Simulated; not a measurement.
# Ir8Zr4, PBE: a self-consistent calculation at fixed positions

Program: an electronic-structure code (development build), plane waves with its own PAW datasets. The cell is a known structure type with other elements put in, then strained and with its atoms displaced. It was generated, and needn't be a real material.

## Input

Lengths are in Å, energies in eV and positions fractional. Keys for the starting density, mixing and convergence are left out.

```yaml
crystal:
  lattice:
    - [5.350075, 0.003603, -0.02751]
    - [-2.671917, 4.622092, 0.008811]
    - [-0.045201, -0.00938, 8.637072]
  atoms:
    - { symbol: Ir, position: [0.846636, 0.686683, 0.243235] }
    - { symbol: Ir, position: [0.16384, 0.824899, 0.741648] }
    - { symbol: Ir, position: [0.37959, 0.170471, 0.245723] }
    - { symbol: Ir, position: [0.164865, 0.292658, 0.734494] }
    - { symbol: Ir, position: [0.841327, 0.182981, 0.243286] }
    - { symbol: Ir, position: [0.681209, 0.83751, 0.773455] }
    - { symbol: Zr, position: [0.366792, 0.670019, 0.036467] }
    - { symbol: Zr, position: [0.69839, 0.363908, 0.555713] }
    - { symbol: Zr, position: [0.348124, 0.643721, 0.437445] }
    - { symbol: Zr, position: [0.691118, 0.367739, 0.961689] }
    - { symbol: Ir, position: [0.013313, 0.990046, 0.021767] }
    - { symbol: Ir, position: [0.977117, 0.949373, 0.495918] }
kpoints:
  mp_grid: { grid: [4, 4, 2], shift: [0.0, 0.0, 0.0] }
magnetization:
  spin_polarized: false
scf:
  occupations: { method: fermi_dirac }
  lower_state_search: "off"
hamiltonian:
  pseudopotentials: { kind: paw }
  xc: pbe
basis:
  ecutwfc: 420
```

## Result

- Free energy: -112223.8632 eV per cell, -9351.9886 eV per atom (its zero depends on the PAW datasets)
- Energy extrapolated to zero smearing: -112223.6517 eV per cell
- Valence electrons: 184
- k-points at the start of the run: 20
- Spin: not polarised

Electrons near each atom are the smooth valence density's integral over a sphere (radii in Å: Ir 1.40, Zr 1.40). The spheres may overlap, only waves up to 11 Å⁻¹ are summed, and the values aren't ionic charges.

| Atom | Electrons |
|---|---|
| Ir 1 | 16.34 |
| Ir 2 | 16.10 |
| Ir 3 | 16.17 |
| Ir 4 | 16.09 |
| Ir 5 | 16.19 |
| Ir 6 | 16.11 |
| Zr 7 | 10.00 |
| Zr 8 | 9.94 |
| Zr 9 | 9.88 |
| Zr 10 | 10.00 |
| Ir 11 | 16.26 |
| Ir 12 | 16.15 |

Long-wave Fourier components of the smooth valence density, as its integral over the cell times exp(-iG·r), in electrons:

| h k l | d, Å | Re | Im |
|---|---|---|---|
| 0 0 1 | 8.637 | 2.47 | -3.08 |
| 1 0 0 | 4.633 | 23.3 | 5.80 |
| 1 -1 0 | 4.628 | 26.0 | -6.62 |
| 0 1 0 | 4.624 | 21.3 | 5.31 |
| 0 0 2 | 4.318 | -24.6 | -5.14 |
| 1 0 -1 | 4.100 | -17.1 | -0.72 |
| 1 -1 -1 | 4.093 | 13.1 | -2.04 |
| 0 1 -1 | 4.080 | 15.3 | -0.58 |
| 0 1 1 | 4.073 | -11.0 | -0.08 |
| 1 0 1 | 4.066 | 11.5 | 3.66 |
| 1 -1 1 | 4.066 | -12.2 | 4.14 |
| 1 0 -2 | 3.175 | 2.18 | 7.42 |
| 1 -1 -2 | 3.170 | 8.08 | 1.55 |
| 0 1 -2 | 3.159 | 1.29 | 7.45 |

This state isn't known to be the ground state.
